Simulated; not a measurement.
# Au2Se6P2, a composed functional: a self-consistent calculation at fixed positions

Program: an electronic-structure code (development build), plane waves with its own PAW datasets. The cell is a known structure type with other elements put in, at an estimated volume. It was generated, and needn't be a real material.

## Input

Lengths are in Å, energies in eV and positions fractional. Keys for the starting density, mixing and convergence are left out.

```yaml
crystal:
  lattice:
    - [6.378877, 0.0, 0.0]
    - [-3.189438, 5.524273, 0.0]
    - [0.0, -3.682845, 6.704923]
  atoms:
    - { symbol: Au, position: [0.16788, 0.33576, 0.50364] }
    - { symbol: Au, position: [0.83212, 0.66424, 0.49636] }
    - { symbol: Se, position: [0.41104, 0.15724, 0.24522] }
    - { symbol: Se, position: [0.08798, 0.49902, 0.24522] }
    - { symbol: Se, position: [0.7462, 0.83418, 0.24522] }
    - { symbol: Se, position: [0.58896, 0.84276, 0.75478] }
    - { symbol: Se, position: [0.91202, 0.50098, 0.75478] }
    - { symbol: Se, position: [0.2538, 0.16582, 0.75478] }
    - { symbol: P, position: [0.44516, 0.89032, 0.33548] }
    - { symbol: P, position: [0.55484, 0.10968, 0.66452] }
kpoints:
  mp_grid: { grid: [2, 2, 2], shift: [0, 0, 0] }
magnetization:
  spin_polarized: false
scf:
  occupations: { method: fermi_dirac }
hamiltonian:
  pseudopotentials: { kind: paw }
  xc:
    exchange: pbe
    correlation: pbe
    exx: { coeff: 0.323, omega: 0.338 }
basis:
  ecutwfc: 420
```

## Result

The hybrid ran on the mesh above. Its free energy and density were then corrected to a 4×4×3 mesh, by adding the change that a PBE run showed between the two meshes.

- Free energy: -60643.8709 eV per cell, -6064.3871 eV per atom (its zero depends on the PAW datasets)
- Valence electrons: 144
- k-points at the start of the run: 4
- Spin: not polarised

Electrons near each atom are the smooth valence density's integral over a sphere (radii in Å: Au 1.40, Se 1.40, P 1.39). The spheres may overlap, only waves up to 11 Å⁻¹ are summed, and the values aren't ionic charges.

| Atom | Electrons |
|---|---|
| Au 1 | 17.79 |
| Au 2 | 17.79 |
| Se 3 | 15.04 |
| Se 4 | 15.04 |
| Se 5 | 15.04 |
| Se 6 | 15.04 |
| Se 7 | 15.04 |
| Se 8 | 15.04 |
| P 9 | 5.16 |
| P 10 | 5.16 |

Long-wave Fourier components of the smooth valence density, as its integral over the cell times exp(-iG·r), in electrons:

| h k l | d, Å | Re | Im |
|---|---|---|---|
| 0 0 1 | 6.705 | -35.6 | 0.00 |
| 1 0 0 | 5.327 | 8.76 | 0.00 |
| 0 1 -1 | 5.327 | 8.76 | 0.00 |
| 1 -1 0 | 5.327 | 8.76 | 0.00 |
| 0 1 0 | 4.842 | -9.52 | 0.00 |
| 1 0 -1 | 4.842 | -9.52 | 0.00 |
| 1 -1 1 | 4.842 | -9.52 | 0.00 |
| 1 0 1 | 3.719 | -13.5 | 0.00 |
| 1 -1 -1 | 3.719 | -13.5 | 0.00 |
| 0 1 -2 | 3.719 | -13.5 | 0.00 |
| 0 0 2 | 3.353 | -45.4 | 0.00 |
| 1 0 -2 | 3.252 | 14.5 | 0.00 |
| 1 -1 2 | 3.252 | 14.5 | 0.00 |
| 0 1 1 | 3.252 | 14.5 | 0.00 |

This state isn't known to be the ground state.
